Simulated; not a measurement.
# Ag4Sb4S8, PBE: a self-consistent calculation at fixed positions

Program: an electronic-structure code (development build), plane waves with its own PAW datasets. The cell is strained, with displaced atoms. It was generated, and needn't be a real material.

## Input

Lengths are in Å, energies in eV and positions fractional. Keys for the starting density, mixing and convergence are left out.

```yaml
crystal:
  lattice:
    - [-0.077011, 4.33571, -0.058373]
    - [6.271, -2.279928, -0.077537]
    - [2.12743, 0.138486, -12.952158]
  atoms:
    - { symbol: Ag, position: [0.988907, 0.978652, 0.011254] }
    - { symbol: Ag, position: [0.919985, 0.995646, 0.489008] }
    - { symbol: Ag, position: [0.44369, 0.004488, 0.751913] }
    - { symbol: Ag, position: [0.488544, 0.986143, 0.247867] }
    - { symbol: Sb, position: [0.17759, 0.511686, 0.616098] }
    - { symbol: Sb, position: [0.675978, 0.499875, 0.365347] }
    - { symbol: Sb, position: [0.702928, 0.489167, 0.863356] }
    - { symbol: Sb, position: [0.274566, 0.505004, 0.115238] }
    - { symbol: S, position: [0.420658, 0.266654, 0.548518] }
    - { symbol: S, position: [0.13331, 0.722867, 0.446014] }
    - { symbol: S, position: [0.459241, 0.703838, 0.94508] }
    - { symbol: S, position: [0.746423, 0.296797, 0.051909] }
    - { symbol: S, position: [0.232519, 0.204818, 0.8276] }
    - { symbol: S, position: [0.033642, 0.789493, 0.172736] }
    - { symbol: S, position: [0.704666, 0.820077, 0.656082] }
    - { symbol: S, position: [0.899265, 0.21613, 0.344294] }
kpoints:
  mp_grid: { grid: [5, 3, 2], shift: [0.0, 0.0, 0.5] }
magnetization:
  spin_polarized: false
scf:
  occupations: { method: fermi_dirac }
  lower_state_search: "off"
hamiltonian:
  pseudopotentials: { kind: paw }
  xc: pbe
basis:
  ecutwfc: 420
```

## Result

- Free energy: -63517.8801 eV per cell, -3969.8675 eV per atom (its zero depends on the PAW datasets)
- Energy extrapolated to zero smearing: -63517.8778 eV per cell
- Valence electrons: 184
- k-points at the start of the run: 15
- Spin: not polarised

Electrons near each atom are the smooth valence density's integral over a sphere (radii in Å: Ag 1.40, Sb 1.40, S 1.32). The spheres may overlap, only waves up to 11 Å⁻¹ are summed, and the values aren't ionic charges.

| Atom | Electrons |
|---|---|
| Ag 1 | 18.08 |
| Ag 2 | 18.40 |
| Ag 3 | 18.19 |
| Ag 4 | 18.13 |
| Sb 5 | 12.98 |
| Sb 6 | 13.05 |
| Sb 7 | 13.09 |
| Sb 8 | 13.05 |
| S 9 | 5.34 |
| S 10 | 5.46 |
| S 11 | 5.46 |
| S 12 | 5.33 |
| S 13 | 5.53 |
| S 14 | 5.46 |
| S 15 | 5.40 |
| S 16 | 5.51 |

Long-wave Fourier components of the smooth valence density, as the integral over the cell of the density times exp(-iG·r), in electrons:

| h k l | d, Å | Re | Im |
|---|---|---|---|
| 0 0 1 | 12.910 | -0.71 | -2.50 |
| 0 0 2 | 6.455 | 5.63 | 0.26 |
| 0 1 0 | 6.129 | 18.4 | 3.81 |
| 0 1 1 | 5.968 | 1.55 | -0.13 |
| 0 1 -1 | 5.188 | -4.39 | 2.42 |
| 0 1 2 | 4.907 | 1.33 | 0.58 |
| 0 0 3 | 4.303 | -1.61 | -6.96 |
| 1 -1 0 | 4.137 | 3.16 | -0.66 |
| 0 1 -2 | 4.093 | -10.4 | 2.44 |
| 1 0 0 | 4.035 | -4.20 | 1.17 |
| 1 -1 -1 | 3.979 | -1.05 | -7.83 |
| 1 0 1 | 3.947 | 1.99 | -9.74 |
| 1 -1 1 | 3.901 | 7.84 | -2.94 |
| 0 1 3 | 3.863 | -4.68 | -3.08 |

This state isn't known to be the ground state.
